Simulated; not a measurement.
# Ti2Te2, r2SCAN: a self-consistent calculation at fixed positions

Program: an electronic-structure code (development build), plane waves with its own PAW datasets. The cell is a known structure type with other elements put in, at an estimated volume. It was generated, and needn't be a real material.

## Input

Lengths are in Å, energies in eV and positions fractional. Keys for the starting density, mixing and convergence are left out.

```yaml
crystal:
  lattice:
    - [3.30849249, 3.30849249, 0.0]
    - [-3.30849249, 3.30849249, 0.0]
    - [0.0, 0.0, 6.61698499]
  atoms:
    - { symbol: Ti, position: [0.0, 0.0, 0.0], spin: 2.0 }
    - { symbol: Ti, position: [0.5, 0.5, 0.5], spin: 2.0 }
    - { symbol: Te, position: [0.5, 0.0, 0.25] }
    - { symbol: Te, position: [0.0, 0.5, 0.75] }
kpoints:
  mp_grid: { grid: [4, 4, 3], shift: [0.0, 0.0, 0.5] }
magnetization:
  spin_polarized: true
scf:
  occupations: { method: fermi_dirac, width: 0.0506 }
hamiltonian:
  pseudopotentials: { kind: paw }
  xc: r2scan
basis:
  ecutwfc: 500
```

## Result

- Free energy: -19000.0508 eV per cell, -4750.0127 eV per atom (its zero depends on the PAW datasets)
- Energy extrapolated to zero smearing: -19000.0476 eV per cell
- Valence electrons: 56
- k-points at the start of the run: 12
- Spin: collinear
- Total spin moment of the cell: about 4.0 μB

Electrons near each atom are the smooth valence density's integral over a sphere (radii in Å: Ti 1.40, Te 1.40). The spheres may overlap, only waves up to 11 Å⁻¹ are summed, and the values aren't ionic charges. The spin moments are the program's own, from other spheres that don't overlap.

| Atom | Electrons | Spin moment, μB |
|---|---|---|
| Ti 1 | 10.60 | 1.70 |
| Ti 2 | 10.60 | 1.70 |
| Te 3 | 14.25 | -0.06 |
| Te 4 | 14.25 | -0.06 |

Long-wave Fourier components of the smooth valence density, as its integral over the cell times exp(-iG·r), in electrons:

| h k l | d, Å | Re | Im |
|---|---|---|---|
| 0 1 1 | 3.820 | 17.0 | -22.7 |
| 0 1 -1 | 3.820 | 17.0 | 22.7 |
| 1 0 1 | 3.820 | 17.0 | 22.7 |
| 1 0 -1 | 3.820 | 17.0 | -22.7 |
| 0 0 2 | 3.308 | -4.65 | 0.00 |
| 1 1 0 | 3.308 | -4.66 | 0.00 |
| 1 -1 0 | 3.308 | -4.66 | 0.00 |
| 1 1 2 | 2.340 | 26.3 | 0.00 |
| 1 1 -2 | 2.340 | 26.3 | 0.00 |
| 1 -1 2 | 2.340 | 26.3 | 0.00 |
| 1 -1 -2 | 2.340 | 26.3 | 0.00 |
| 0 2 0 | 2.340 | 26.3 | 0.00 |
| 2 0 0 | 2.340 | 26.3 | 0.00 |
| 0 1 3 | 1.995 | 9.85 | 11.7 |

This state isn't known to be the ground state.
